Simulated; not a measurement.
# Sr2Cl4F8, a composed functional: a self-consistent calculation at fixed positions

Program: an electronic-structure code (development build), plane waves with its own PAW datasets. The cell is a known structure type with other elements put in, at an estimated volume. It was generated, and needn't be a real material.

## Input

Lengths are in Å, energies in eV and positions fractional. Keys for the starting density, mixing and convergence are left out.

```yaml
crystal:
  lattice:
    - [6.171367, 0.0, 0.0]
    - [3.085683, -6.580097, 0.0]
    - [0.0, 0.0, -6.170128]
  atoms:
    - { symbol: Sr, position: [0.25, 0.5, 0.75] }
    - { symbol: Sr, position: [0.75, 0.5, 0.25] }
    - { symbol: Cl, position: [0.5746, 0.8508, 0.75] }
    - { symbol: Cl, position: [0.9254, 0.1492, 0.75] }
    - { symbol: Cl, position: [0.4254, 0.1492, 0.25] }
    - { symbol: Cl, position: [0.0746, 0.8508, 0.25] }
    - { symbol: F, position: [0.489, 0.7106, 0.8995] }
    - { symbol: F, position: [0.011, 0.2894, 0.8995] }
    - { symbol: F, position: [0.6996, 0.2894, 0.6005] }
    - { symbol: F, position: [0.8004, 0.7106, 0.6005] }
    - { symbol: F, position: [0.511, 0.2894, 0.1005] }
    - { symbol: F, position: [0.989, 0.7106, 0.1005] }
    - { symbol: F, position: [0.3004, 0.7106, 0.3995] }
    - { symbol: F, position: [0.1996, 0.2894, 0.3995] }
kpoints:
  mp_grid: { grid: [3, 3, 3], shift: [0.0, 0.5, 0.0] }
magnetization:
  spin_polarized: false
scf:
  occupations: { method: gaussian, width: 0.0839 }
  lower_state_search: "off"
hamiltonian:
  pseudopotentials: { kind: paw }
  xc: { exchange: r2scan, correlation: pbe }
basis:
  ecutwfc: 500
```

## Result

- Free energy: -17901.6848 eV per cell, -1278.6918 eV per atom (its zero depends on the PAW datasets)
- Energy extrapolated to zero smearing: -17901.6698 eV per cell
- Valence electrons: 104
- k-points at the start of the run: 8
- Spin: not polarised

Electrons near each atom are the smooth valence density's integral over a sphere (radii in Å: Sr 1.40, Cl 1.28, F 0.96). The spheres may overlap, only waves up to 11 Å⁻¹ are summed, and the values aren't ionic charges.

| Atom | Electrons |
|---|---|
| Sr 1 | 7.89 |
| Sr 2 | 7.89 |
| Cl 3 | 7.24 |
| Cl 4 | 7.24 |
| Cl 5 | 7.24 |
| Cl 6 | 7.24 |
| F 7 | 6.87 |
| F 8 | 6.87 |
| F 9 | 6.87 |
| F 10 | 6.87 |
| F 11 | 6.87 |
| F 12 | 6.87 |
| F 13 | 6.87 |
| F 14 | 6.87 |

Long-wave Fourier components of the smooth valence density, as its integral over the cell times exp(-iG·r), in electrons:

| h k l | d, Å | Re | Im |
|---|---|---|---|
| 0 1 0 | 6.580 | -14.6 | 0.00 |
| 1 0 1 | 4.142 | -8.94 | 0.00 |
| 1 0 -1 | 4.142 | 8.94 | 0.00 |
| 1 1 1 | 4.142 | 8.94 | 0.00 |
| 1 1 -1 | 4.142 | -8.94 | 0.00 |
| 0 2 0 | 3.290 | -34.2 | 0.00 |
| 1 2 1 | 3.094 | 29.1 | 0.00 |
| 1 2 -1 | 3.094 | -29.1 | 0.00 |
| 1 -1 1 | 3.094 | -29.1 | 0.00 |
| 1 -1 -1 | 3.094 | 29.1 | 0.00 |
| 2 1 0 | 3.086 | 6.76 | 0.00 |
| 0 0 2 | 3.085 | -9.96 | 0.00 |
| 2 2 0 | 2.794 | 2.69 | 0.00 |
| 2 0 0 | 2.794 | 2.69 | 0.00 |

This state isn't known to be the ground state.
